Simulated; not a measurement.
# Zn4P6Ta2, r2SCAN: a self-consistent calculation at fixed positions

Program: an electronic-structure code (development build), plane waves with its own PAW datasets. The cell is a known structure type with other elements put in, at an estimated volume. It was generated, and needn't be a real material.

## Input

Lengths are in Å, energies in eV and positions fractional. Keys for the starting density, mixing and convergence are left out.

```yaml
crystal:
  lattice:
    - [3.636628, 4.091826, 0.0]
    - [3.636628, -4.091826, 0.0]
    - [1.21305, 0.0, -6.674962]
  atoms:
    - { symbol: Zn, position: [0.147, 0.853, 0.0] }
    - { symbol: Zn, position: [0.853, 0.147, 0.5] }
    - { symbol: Zn, position: [0.651, 0.357, 0.92] }
    - { symbol: Zn, position: [0.357, 0.651, 0.42] }
    - { symbol: P, position: [0.168, 0.092, 0.685] }
    - { symbol: P, position: [0.092, 0.168, 0.185] }
    - { symbol: P, position: [0.042, 0.458, 0.995] }
    - { symbol: P, position: [0.458, 0.042, 0.495] }
    - { symbol: P, position: [0.418, 0.338, 0.21] }
    - { symbol: P, position: [0.338, 0.418, 0.71] }
    - { symbol: Ta, position: [0.623, 0.875, 0.93] }
    - { symbol: Ta, position: [0.875, 0.623, 0.43] }
kpoints:
  mp_grid: { grid: [4, 4, 3], shift: [0.5, 0.5, 0.5] }
magnetization:
  spin_polarized: false
scf:
  occupations: { method: fermi_dirac, width: 0.0281 }
  lower_state_search: "off"
hamiltonian:
  pseudopotentials: { kind: paw }
  xc: r2scan
basis:
  ecutwfc: 500
```

## Result

- Free energy: -37735.2503 eV per cell, -3144.6042 eV per atom (its zero depends on the PAW datasets)
- Energy extrapolated to zero smearing: -37735.2406 eV per cell
- Valence electrons: 104
- k-points at the start of the run: 16
- Spin: not polarised

Electrons near each atom are the smooth valence density's integral over a sphere (radii in Å: Zn 1.40, P 1.39, Ta 1.40). The spheres may overlap, only waves up to 11 Å⁻¹ are summed, and the values aren't ionic charges.

| Atom | Electrons |
|---|---|
| Zn 1 | 11.94 |
| Zn 2 | 11.94 |
| Zn 3 | 11.90 |
| Zn 4 | 11.90 |
| P 5 | 5.43 |
| P 6 | 5.43 |
| P 7 | 5.10 |
| P 8 | 5.10 |
| P 9 | 5.11 |
| P 10 | 5.11 |
| Ta 11 | 10.88 |
| Ta 12 | 10.88 |

Long-wave Fourier components of the smooth valence density, as its integral over the cell times exp(-iG·r), in electrons:

| h k l | d, Å | Re | Im |
|---|---|---|---|
| 0 1 0 | 5.387 | -0.36 | 2.73 |
| 1 0 0 | 5.387 | -0.36 | 2.73 |
| 0 1 1 | 4.498 | 11.1 | 6.50 |
| 1 0 1 | 4.498 | -11.1 | -6.50 |
| 1 -1 0 | 4.092 | -5.82 | 0.00 |
| 0 1 -1 | 3.941 | -0.47 | -3.35 |
| 1 0 -1 | 3.941 | 0.47 | 3.35 |
| 1 1 0 | 3.578 | 16.4 | -1.08 |
| 1 -1 1 | 3.489 | 1.76 | -16.7 |
| 1 -1 -1 | 3.489 | -1.76 | -16.7 |
| 0 0 2 | 3.337 | 34.4 | 21.3 |
| 1 0 2 | 3.025 | -5.02 | -0.33 |
| 0 1 2 | 3.025 | -5.02 | -0.33 |
| 0 2 0 | 2.693 | -6.39 | 0.19 |

This state isn't known to be the ground state.
